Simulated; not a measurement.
# O3PdLa, r2SCAN: a self-consistent calculation at fixed positions

Program: an electronic-structure code (development build), plane waves with its own PAW datasets. The cell is a known structure type with other elements put in, then strained and with its atoms displaced. It was generated, and needn't be a real material.

## Input

Lengths are in Å, energies in eV and positions fractional. Keys for the starting density, mixing and convergence are left out.

```yaml
crystal:
  lattice:
    - [3.952291, -0.022148, 0.062095]
    - [-0.022148, 3.948269, 0.009124]
    - [0.062095, 0.009124, 3.946057]
  atoms:
    - { symbol: O, position: [0.461073, 0.50099, 0.960704] }
    - { symbol: O, position: [0.999967, 0.490716, 0.484511] }
    - { symbol: O, position: [0.533451, 0.999203, 0.484131] }
    - { symbol: Pd, position: [0.46327, 0.552702, 0.488505] }
    - { symbol: La, position: [0.990379, 0.952819, 0.040405] }
kpoints:
  mp_grid: { grid: [5, 5, 5], shift: [0.0, 0.0, 0.5] }
magnetization:
  spin_polarized: false
scf:
  occupations: { method: fermi_dirac }
  lower_state_search: "off"
hamiltonian:
  pseudopotentials: { kind: paw }
  xc: r2scan
basis:
  ecutwfc: 500
```

## Result

- Free energy: -14956.9812 eV per cell, -2991.3962 eV per atom (its zero depends on the PAW datasets)
- Energy extrapolated to zero smearing: -14956.9597 eV per cell
- Valence electrons: 47
- k-points at the start of the run: 63
- Spin: not polarised

Electrons near each atom are the smooth valence density's integral over a sphere (radii in Å: O 0.95, Pd 1.40, La 1.40). The spheres may overlap, only waves up to 11 Å⁻¹ are summed, and the values aren't ionic charges.

| Atom | Electrons |
|---|---|
| O 1 | 5.76 |
| O 2 | 5.77 |
| O 3 | 5.81 |
| Pd 4 | 18.56 |
| La 5 | 8.10 |

Long-wave Fourier components of the smooth valence density, as its integral over the cell times exp(-iG·r), in electrons:

| h k l | d, Å | Re | Im |
|---|---|---|---|
| 1 0 0 | 3.951 | -12.4 | -2.92 |
| 0 1 0 | 3.948 | -12.5 | 5.90 |
| 0 0 1 | 3.945 | -13.2 | -2.24 |
| 1 0 1 | 2.836 | 10.2 | -0.40 |
| 1 -1 0 | 2.809 | 8.27 | 7.24 |
| 0 1 1 | 2.797 | 9.80 | -3.44 |
| 0 1 -1 | 2.784 | 8.74 | -1.12 |
| 1 1 0 | 2.777 | 9.69 | 1.78 |
| 1 0 -1 | 2.748 | 9.34 | 1.83 |
| 1 -1 1 | 2.309 | 5.21 | -4.97 |
| 1 1 1 | 2.299 | 3.64 | 2.35 |
| 1 -1 -1 | 2.268 | 4.86 | -5.74 |
| 1 1 -1 | 2.244 | 3.52 | 1.48 |
| 2 0 0 | 1.975 | 16.1 | 3.59 |

This state isn't known to be the ground state.
